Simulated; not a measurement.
# Pd4Sb4Te4, r2SCAN: a self-consistent calculation at fixed positions

Program: an electronic-structure code (development build), plane waves with its own PAW datasets. The cell matches entry 9012265 of the Crystallography Open Database, at 1.048 times its volume per atom.

## Input

Lengths are in Å, energies in eV and positions fractional. Keys for the starting density, mixing and convergence are left out.

```yaml
crystal:
  lattice:
    - [6.63968089, 0.0, 0.0]
    - [0.0, 6.63968089, 0.0]
    - [0.0, 0.0, 6.63968089]
  atoms:
    - { symbol: Pd, position: [0.99802, 0.99802, 0.99802] }
    - { symbol: Pd, position: [0.50198, 0.00198, 0.49802] }
    - { symbol: Pd, position: [0.49802, 0.50198, 0.00198] }
    - { symbol: Pd, position: [0.00198, 0.49802, 0.50198] }
    - { symbol: Sb, position: [0.62709, 0.62709, 0.62709] }
    - { symbol: Sb, position: [0.87291, 0.37291, 0.12709] }
    - { symbol: Sb, position: [0.12709, 0.87291, 0.37291] }
    - { symbol: Sb, position: [0.37291, 0.12709, 0.87291] }
    - { symbol: Te, position: [0.37278, 0.37278, 0.37278] }
    - { symbol: Te, position: [0.12722, 0.62722, 0.87278] }
    - { symbol: Te, position: [0.87278, 0.12722, 0.62722] }
    - { symbol: Te, position: [0.62722, 0.87278, 0.12722] }
kpoints:
  mp_grid: { grid: [3, 3, 3], shift: [0.0, 0.0, 0.0] }
magnetization:
  spin_polarized: false
scf:
  occupations: { method: fermi_dirac, width: 0.0514 }
  lower_state_search: "off"
hamiltonian:
  pseudopotentials: { kind: paw }
  xc: r2scan
basis:
  ecutwfc: 500
```

## Result

- Free energy: -81923.0279 eV per cell, -6826.9190 eV per atom (its zero depends on the PAW datasets)
- Energy extrapolated to zero smearing: -81922.9992 eV per cell
- Valence electrons: 196
- k-points at the start of the run: 4
- Spin: not polarised

Electrons near each atom are the smooth valence density's integral over a sphere (radii in Å: Pd 1.40, Sb 1.40, Te 1.40). The spheres may overlap, only waves up to 11 Å⁻¹ are summed, and the values aren't ionic charges.

| Atom | Electrons |
|---|---|
| Pd 1 | 17.37 |
| Pd 2 | 17.37 |
| Pd 3 | 17.37 |
| Pd 4 | 17.37 |
| Sb 5 | 13.00 |
| Sb 6 | 13.00 |
| Sb 7 | 13.00 |
| Sb 8 | 13.00 |
| Te 9 | 14.11 |
| Te 10 | 14.11 |
| Te 11 | 14.11 |
| Te 12 | 14.11 |

Long-wave Fourier components of the smooth valence density, as its integral over the cell times exp(-iG·r), in electrons:

| h k l | d, Å | Re | Im |
|---|---|---|---|
| 0 1 1 | 4.695 | 0.00 | 2.33 |
| 0 1 -1 | 4.695 | 0.00 | 2.33 |
| 1 0 1 | 4.695 | 0.00 | 2.33 |
| 1 0 -1 | 4.695 | 0.00 | -2.33 |
| 1 1 0 | 4.695 | 0.00 | 2.33 |
| 1 -1 0 | 4.695 | 0.00 | 2.33 |
| 1 1 1 | 3.833 | 25.2 | 1.12 |
| 1 1 -1 | 3.833 | 25.2 | -1.12 |
| 1 -1 1 | 3.833 | 25.2 | -1.12 |
| 1 -1 -1 | 3.833 | 25.2 | 1.12 |
| 0 0 2 | 3.320 | 48.1 | 0.00 |
| 0 2 0 | 3.320 | 48.1 | 0.00 |
| 2 0 0 | 3.320 | 48.1 | 0.00 |
| 0 1 2 | 2.969 | 0.00 | -0.38 |

This state isn't known to be the ground state.
